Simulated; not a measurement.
# SmB2Ru2, HSE06: a self-consistent calculation at fixed positions

Program: an electronic-structure code (development build), plane waves with its own PAW datasets. The cell is a known structure type with other elements put in, at an estimated volume. It was generated, and needn't be a real material.

## Input

Lengths are in Å, energies in eV and positions fractional. Keys for the starting density, mixing and convergence are left out.

```yaml
crystal:
  lattice:
    - [0.0, 3.822511, 0.0]
    - [3.822511, 0.0, 0.0]
    - [1.911255, 1.911255, -4.426497]
  atoms:
    - { symbol: Sm, position: [0.0, 0.0, 0.0] }
    - { symbol: B, position: [0.375, 0.375, 0.25] }
    - { symbol: B, position: [0.625, 0.625, 0.75] }
    - { symbol: Ru, position: [0.75, 0.25, 0.5] }
    - { symbol: Ru, position: [0.25, 0.75, 0.5] }
kpoints:
  mp_grid: { grid: [3, 3, 3], shift: [0, 0, 0] }
magnetization:
  spin_polarized: false
scf:
  occupations: { method: fermi_dirac }
hamiltonian:
  pseudopotentials: { kind: paw }
  xc: hse06
basis:
  ecutwfc: 420
```

## Result

The hybrid ran on the mesh above. Its free energy and density were then corrected to a 5×5×4 mesh, by adding the change that a PBE run showed between the two meshes.

- Free energy: -20314.9652 eV per cell, -4062.9930 eV per atom (its zero depends on the PAW datasets)
- Valence electrons: 54
- k-points at the start of the run: 6
- Spin: not polarised

Electrons near each atom are the smooth valence density's integral over a sphere (radii in Å: Sm 1.40, B 1.15, Ru 1.40). The spheres may overlap, only waves up to 11 Å⁻¹ are summed, and the values aren't ionic charges.

| Atom | Electrons |
|---|---|
| Sm 1 | 13.90 |
| B 2 | 2.93 |
| B 3 | 2.93 |
| Ru 4 | 15.68 |
| Ru 5 | 15.68 |

Long-wave Fourier components of the smooth valence density, as the integral over the cell of the density times exp(-iG·r), in electrons:

| h k l | d, Å | Re | Im |
|---|---|---|---|
| 0 0 1 | 4.426 | -13.5 | 0.00 |
| 0 1 0 | 3.509 | 7.57 | 0.00 |
| 0 1 1 | 3.509 | 7.57 | 0.00 |
| 1 0 0 | 3.509 | 7.57 | 0.00 |
| 1 0 1 | 3.509 | 7.57 | 0.00 |
| 1 -1 0 | 2.703 | -7.39 | 0.00 |
| 1 1 1 | 2.703 | -7.39 | 0.00 |
| 0 1 2 | 2.336 | 7.61 | 0.00 |
| 0 1 -1 | 2.336 | 7.61 | 0.00 |
| 1 0 2 | 2.336 | 7.61 | 0.00 |
| 1 0 -1 | 2.336 | 7.61 | 0.00 |
| 1 1 0 | 2.307 | 20.6 | 0.00 |
| 1 1 2 | 2.307 | 20.6 | 0.00 |
| 1 -1 1 | 2.307 | 20.6 | 0.00 |

A later search on this cell and these settings reached a state 31 meV per atom lower, so the state above isn't the ground state. Spin polarisation was switched off, and a magnetic state may lie much lower.
